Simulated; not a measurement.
# Au2Gd2Sb2, r2SCAN: a self-consistent calculation at fixed positions

Program: an electronic-structure code (development build), plane waves with its own PAW datasets. The cell is a known structure type with other elements put in, at an estimated volume. It was generated, and needn't be a real material.

## Input

Lengths are in Å, energies in eV and positions fractional. Keys for the starting density, mixing and convergence are left out.

```yaml
crystal:
  lattice:
    - [2.35574367, 4.0802634, 0.0]
    - [-2.35574367, 4.0802634, 0.0]
    - [0.0, 0.0, 7.96738319]
  atoms:
    - { symbol: Au, position: [0.3333, 0.3334, 0.25] }
    - { symbol: Au, position: [0.6666, 0.6667, 0.75] }
    - { symbol: Gd, position: [0.0, 0.0, 0.0] }
    - { symbol: Gd, position: [0.0, 0.0, 0.5] }
    - { symbol: Sb, position: [0.3333, 0.3334, 0.75] }
    - { symbol: Sb, position: [0.6666, 0.6667, 0.25] }
kpoints:
  mp_grid: { grid: [5, 5, 3], shift: [0.0, 0.0, 0.0] }
magnetization:
  spin_polarized: false
scf:
  occupations: { method: fermi_dirac }
  lower_state_search: standard
hamiltonian:
  pseudopotentials: { kind: paw }
  xc: r2scan
basis:
  ecutwfc: 500
```

## Result

- Free energy: -58007.7705 eV per cell, -9667.9618 eV per atom (its zero depends on the PAW datasets)
- Energy extrapolated to zero smearing: -58007.6700 eV per cell
- Valence electrons: 104
- k-points at the start of the run: 38 (the crystal's symmetry wasn't imposed)
- Spin: not polarised

Electrons near each atom are the smooth valence density's integral over a sphere (radii in Å: Au 1.40, Gd 1.40, Sb 1.40). The spheres may overlap, only waves up to 11 Å⁻¹ are summed, and the values aren't ionic charges.

| Atom | Electrons |
|---|---|
| Au 1 | 17.96 |
| Au 2 | 17.96 |
| Gd 3 | 15.78 |
| Gd 4 | 15.78 |
| Sb 5 | 13.27 |
| Sb 6 | 13.27 |

Long-wave Fourier components of the smooth valence density, as the integral over the cell of the density times exp(-iG·r), in electrons:

| h k l | d, Å | Re | Im |
|---|---|---|---|
| 0 1 0 | 4.080 | 0.42 | 0.01 |
| 1 0 0 | 4.080 | 0.42 | -0.01 |
| 1 1 0 | 4.080 | 0.43 | 0.00 |
| 0 0 2 | 3.984 | -24.6 | 0.00 |
| 0 1 1 | 3.632 | -5.70 | 0.00 |
| 0 1 -1 | 3.632 | 5.70 | 0.00 |
| 1 0 1 | 3.632 | -5.70 | 0.00 |
| 1 0 -1 | 3.632 | 5.70 | 0.00 |
| 1 1 1 | 3.632 | 5.70 | 0.00 |
| 1 1 -1 | 3.632 | -5.70 | 0.00 |
| 0 1 2 | 2.850 | 39.8 | -0.01 |
| 0 1 -2 | 2.850 | 39.8 | -0.01 |
| 1 0 2 | 2.850 | 39.8 | 0.01 |
| 1 0 -2 | 2.850 | 39.8 | 0.01 |

This state isn't known to be the ground state. Spin polarisation was switched off, and a magnetic state may lie much lower.
